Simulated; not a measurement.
# NiSc2O2, a composed functional: a self-consistent calculation at fixed positions

Program: an electronic-structure code (development build), plane waves with its own PAW datasets. The cell is a known structure type with other elements put in, at an estimated volume. It was generated, and needn't be a real material.

## Input

Lengths are in Å, energies in eV and positions fractional. Keys for the starting density, mixing and convergence are left out.

```yaml
crystal:
  lattice:
    - [0.0, 3.057474, 0.0]
    - [4.118073, 0.0, 0.0]
    - [2.059037, 1.528737, -4.965233]
  atoms:
    - { symbol: Ni, position: [0.0, 0.5, 0.0], spin: 2.0 }
    - { symbol: Sc, position: [0.293, 0.793, 0.414] }
    - { symbol: Sc, position: [0.707, 0.207, 0.586] }
    - { symbol: O, position: [0.356, 0.356, 0.288] }
    - { symbol: O, position: [0.644, 0.644, 0.712] }
kpoints:
  mp_grid: { grid: [6, 5, 4], shift: [0, 0, 0] }
magnetization:
  spin_polarized: true
scf:
  occupations: { method: fermi_dirac }
hamiltonian:
  pseudopotentials: { kind: paw }
  xc: { exchange: pbe, correlation: pbe, exx: { coeff: 0.215 } }
basis:
  ecutwfc: 420
```

## Result

- Free energy: -11247.2854 eV per cell, -2249.4571 eV per atom (its zero depends on the PAW datasets)
- Energy extrapolated to zero smearing: -11247.2750 eV per cell
- Valence electrons: 52
- k-points at the start of the run: 62
- Spin: collinear
- Total spin moment of the cell: about 2.3 μB

Electrons near each atom are the smooth valence density's integral over a sphere (radii in Å: Ni 1.38, Sc 1.40, O 0.95). The spheres may overlap, only waves up to 11 Å⁻¹ are summed, and the values aren't ionic charges. The spin moments are the program's own, from other spheres that don't overlap.

| Atom | Electrons | Spin moment, μB |
|---|---|---|
| Ni 1 | 17.54 | 1.14 |
| Sc 2 | 10.16 | 0.26 |
| Sc 3 | 10.16 | 0.26 |
| O 4 | 5.80 | 0.06 |
| O 5 | 5.80 | 0.06 |

Long-wave Fourier components of the smooth valence density, as its integral over the cell times exp(-iG·r), in electrons:

| h k l | d, Å | Re | Im |
|---|---|---|---|
| 0 0 1 | 4.965 | -1.38 | 0.00 |
| 0 1 1 | 3.804 | -17.0 | 0.00 |
| 0 1 0 | 3.804 | -17.0 | 0.00 |
| 1 0 0 | 2.922 | 4.89 | 0.00 |
| 1 0 1 | 2.922 | 4.89 | 0.00 |
| 0 1 2 | 2.580 | -13.3 | 0.00 |
| 0 1 -1 | 2.580 | -13.3 | 0.00 |
| 0 0 2 | 2.483 | 10.6 | 0.00 |
| 1 1 1 | 2.455 | -14.9 | 0.00 |
| 1 -1 0 | 2.455 | -14.9 | 0.00 |
| 1 0 2 | 2.246 | 24.9 | 0.00 |
| 1 0 -1 | 2.246 | 24.9 | 0.00 |
| 1 -1 -1 | 2.201 | -4.99 | 0.00 |
| 1 1 0 | 2.201 | -5.00 | 0.00 |

This state isn't known to be the ground state.
